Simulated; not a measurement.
# Rb2F6Ge, r2SCAN: a self-consistent calculation at fixed positions

Program: an electronic-structure code (development build), plane waves with its own PAW datasets. The cell is a known structure type with other elements put in, then strained and with its atoms displaced. It was generated, and needn't be a real material.

## Input

Lengths are in Å, energies in eV and positions fractional. Keys for the starting density, mixing and convergence are left out.

```yaml
crystal:
  lattice:
    - [5.857944, 0.04188, 0.031408]
    - [-2.892703, 4.945127, 0.014321]
    - [0.02585, 0.028534, 4.779748]
  atoms:
    - { symbol: Rb, position: [0.327199, 0.664314, 0.711104] }
    - { symbol: Rb, position: [0.670352, 0.331206, 0.312427] }
    - { symbol: F, position: [0.130544, 0.835293, 0.218716] }
    - { symbol: F, position: [0.132235, 0.299681, 0.217403] }
    - { symbol: F, position: [0.715431, 0.851071, 0.19829] }
    - { symbol: F, position: [0.86329, 0.156462, 0.792363] }
    - { symbol: F, position: [0.279522, 0.129342, 0.803438] }
    - { symbol: F, position: [0.86579, 0.716531, 0.771222] }
    - { symbol: Ge, position: [0.99207, 0.005277, 0.006405] }
kpoints:
  mp_grid: { grid: [4, 4, 4], shift: [0.0, 0.0, 0.0] }
magnetization:
  spin_polarized: false
scf:
  occupations: { method: fermi_dirac }
  lower_state_search: "off"
hamiltonian:
  pseudopotentials: { kind: paw }
  xc: r2scan
basis:
  ecutwfc: 500
```

## Result

- Free energy: -15726.6012 eV per cell, -1747.4001 eV per atom (its zero depends on the PAW datasets)
- Energy extrapolated to zero smearing: -15726.6012 eV per cell
- Valence electrons: 74
- k-points at the start of the run: 36
- Spin: not polarised

Electrons near each atom are the smooth valence density's integral over a sphere (radii in Å: Rb 1.40, F 0.96, Ge 1.40). The spheres may overlap, only waves up to 11 Å⁻¹ are summed, and the values aren't ionic charges.

| Atom | Electrons |
|---|---|
| Rb 1 | 7.47 |
| Rb 2 | 7.47 |
| F 3 | 6.77 |
| F 4 | 6.79 |
| F 5 | 6.87 |
| F 6 | 6.82 |
| F 7 | 6.82 |
| F 8 | 6.78 |
| Ge 9 | 16.00 |

Long-wave Fourier components of the smooth valence density, as its integral over the cell times exp(-iG·r), in electrons:

| h k l | d, Å | Re | Im |
|---|---|---|---|
| 1 0 0 | 5.077 | 20.3 | 0.68 |
| 1 -1 0 | 5.014 | 16.3 | 0.99 |
| 0 1 0 | 4.965 | 16.9 | 0.43 |
| 0 0 1 | 4.779 | 16.7 | -0.18 |
| 1 0 1 | 3.507 | 15.9 | -0.66 |
| 1 -1 1 | 3.465 | 13.8 | 1.90 |
| 0 1 1 | 3.464 | 13.8 | 0.33 |
| 1 -1 -1 | 3.454 | 14.8 | 2.20 |
| 1 0 -1 | 3.454 | 11.9 | 0.38 |
| 0 1 -1 | 3.423 | 15.8 | -0.91 |
| 2 -1 0 | 2.929 | 8.50 | 2.09 |
| 1 1 0 | 2.900 | 8.73 | 0.51 |
| 1 -2 0 | 2.864 | 7.12 | -1.02 |
| 2 0 0 | 2.538 | -6.32 | 0.47 |

This state isn't known to be the ground state.
